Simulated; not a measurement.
# As2Li2K2, a composed functional: a self-consistent calculation at fixed positions

Program: an electronic-structure code (development build), plane waves with its own PAW datasets. The cell is a known structure type with other elements put in, at an estimated volume. It was generated, and needn't be a real material.

## Input

Lengths are in Å, energies in eV and positions fractional. Keys for the starting density, mixing and convergence are left out.

```yaml
crystal:
  lattice:
    - [4.565055, 0.0, 0.0]
    - [0.0, 4.565055, 0.0]
    - [0.0, 0.0, 7.280126]
  atoms:
    - { symbol: As, position: [0.25, 0.25, 0.2056] }
    - { symbol: As, position: [0.75, 0.75, 0.7944] }
    - { symbol: Li, position: [0.75, 0.25, 0.0] }
    - { symbol: Li, position: [0.25, 0.75, 0.0] }
    - { symbol: K, position: [0.25, 0.25, 0.67] }
    - { symbol: K, position: [0.75, 0.75, 0.33] }
kpoints:
  mp_grid: { grid: [4, 4, 3], shift: [0.0, 0.0, 0.5] }
magnetization:
  spin_polarized: false
scf:
  occupations: { method: fermi_dirac }
  lower_state_search: "off"
hamiltonian:
  pseudopotentials: { kind: paw }
  xc: { exchange: r2scan, correlation: pbesol }
basis:
  ecutwfc: 500
```

## Result

- Free energy: -13246.2366 eV per cell, -2207.7061 eV per atom (its zero depends on the PAW datasets)
- Energy extrapolated to zero smearing: -13246.1584 eV per cell
- Valence electrons: 54
- k-points at the start of the run: 12
- Spin: not polarised

Electrons near each atom are the smooth valence density's integral over a sphere (radii in Å: As 1.40, Li 1.40, K 1.40). The spheres may overlap, only waves up to 11 Å⁻¹ are summed, and the values aren't ionic charges.

| Atom | Electrons |
|---|---|
| As 1 | 13.95 |
| As 2 | 13.95 |
| Li 3 | 2.67 |
| Li 4 | 2.67 |
| K 5 | 7.87 |
| K 6 | 7.87 |

Long-wave Fourier components of the smooth valence density, as its integral over the cell times exp(-iG·r), in electrons:

| h k l | d, Å | Re | Im |
|---|---|---|---|
| 0 0 1 | 7.280 | 5.46 | 0.00 |
| 0 1 1 | 3.868 | -11.8 | 0.00 |
| 0 1 -1 | 3.868 | 11.8 | 0.00 |
| 1 0 1 | 3.868 | -11.8 | 0.00 |
| 1 0 -1 | 3.868 | 11.8 | 0.00 |
| 0 0 2 | 3.640 | -21.6 | 0.00 |
| 1 1 0 | 3.228 | -28.0 | 0.00 |
| 1 -1 0 | 3.228 | 28.0 | 0.00 |
| 1 1 1 | 2.951 | 3.00 | 0.00 |
| 1 1 -1 | 2.951 | 3.00 | 0.00 |
| 1 -1 1 | 2.951 | -3.00 | 0.00 |
| 1 -1 -1 | 2.951 | -3.00 | 0.00 |
| 0 1 2 | 2.846 | -18.4 | 0.00 |
| 0 1 -2 | 2.846 | 18.4 | 0.00 |

This state isn't known to be the ground state.
